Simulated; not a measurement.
# Sc2Cd6, PBE: a self-consistent calculation at fixed positions

Program: an electronic-structure code (development build), plane waves with its own PAW datasets. The cell matches entry 1525206 of the Crystallography Open Database, at 1.036 times its volume per atom.

## Input

Lengths are in Å, energies in eV and positions fractional. Keys for the starting density, mixing and convergence are left out.

```yaml
crystal:
  lattice:
    - [3.202207, 5.546384, 0.0]
    - [-3.202207, 5.546384, 0.0]
    - [0.0, 0.0, 4.91005]
  atoms:
    - { symbol: Sc, position: [0.3333, 0.3334, 0.25] }
    - { symbol: Sc, position: [0.6666, 0.6667, 0.75] }
    - { symbol: Cd, position: [0.833, 0.833, 0.25] }
    - { symbol: Cd, position: [0.167, 0.666, 0.75] }
    - { symbol: Cd, position: [0.334, 0.833, 0.25] }
    - { symbol: Cd, position: [0.167, 0.167, 0.75] }
    - { symbol: Cd, position: [0.833, 0.334, 0.25] }
    - { symbol: Cd, position: [0.666, 0.167, 0.75] }
kpoints:
  mp_grid: { grid: [3, 3, 4], shift: [0.0, 0.0, 0.5] }
magnetization:
  spin_polarized: false
scf:
  occupations: { method: fermi_dirac }
  lower_state_search: "off"
hamiltonian:
  pseudopotentials: { kind: paw }
  xc: pbe
basis:
  ecutwfc: 420
```

## Result

- Free energy: -53800.3387 eV per cell, -6725.0423 eV per atom (its zero depends on the PAW datasets)
- Energy extrapolated to zero smearing: -53800.2900 eV per cell
- Valence electrons: 142
- k-points at the start of the run: 8
- Spin: not polarised

Electrons near each atom are the smooth valence density's integral over a sphere (radii in Å: Sc 1.40, Cd 1.40). The spheres may overlap, only waves up to 11 Å⁻¹ are summed, and the values aren't ionic charges.

| Atom | Electrons |
|---|---|
| Sc 1 | 9.41 |
| Sc 2 | 9.41 |
| Cd 3 | 18.78 |
| Cd 4 | 18.78 |
| Cd 5 | 18.78 |
| Cd 6 | 18.78 |
| Cd 7 | 18.78 |
| Cd 8 | 18.78 |

Long-wave Fourier components of the smooth valence density, as its integral over the cell times exp(-iG·r), in electrons:

| h k l | d, Å | Re | Im |
|---|---|---|---|
| 0 1 0 | 5.546 | 8.25 | 0.00 |
| 1 0 0 | 5.546 | 8.25 | 0.00 |
| 1 1 0 | 5.546 | 8.25 | 0.00 |
| 0 1 1 | 3.676 | 13.7 | 0.00 |
| 0 1 -1 | 3.676 | -13.7 | 0.00 |
| 1 0 1 | 3.676 | 13.7 | 0.00 |
| 1 0 -1 | 3.676 | -13.7 | 0.00 |
| 1 1 1 | 3.676 | -13.7 | 0.00 |
| 1 1 -1 | 3.676 | 13.7 | 0.00 |
| 1 -1 0 | 3.202 | -15.0 | 0.01 |
| 1 2 0 | 3.202 | -15.0 | 0.00 |
| 2 1 0 | 3.202 | -15.0 | 0.00 |
| 0 2 0 | 2.773 | -43.9 | 0.00 |
| 2 0 0 | 2.773 | -43.9 | 0.00 |

This state isn't known to be the ground state.
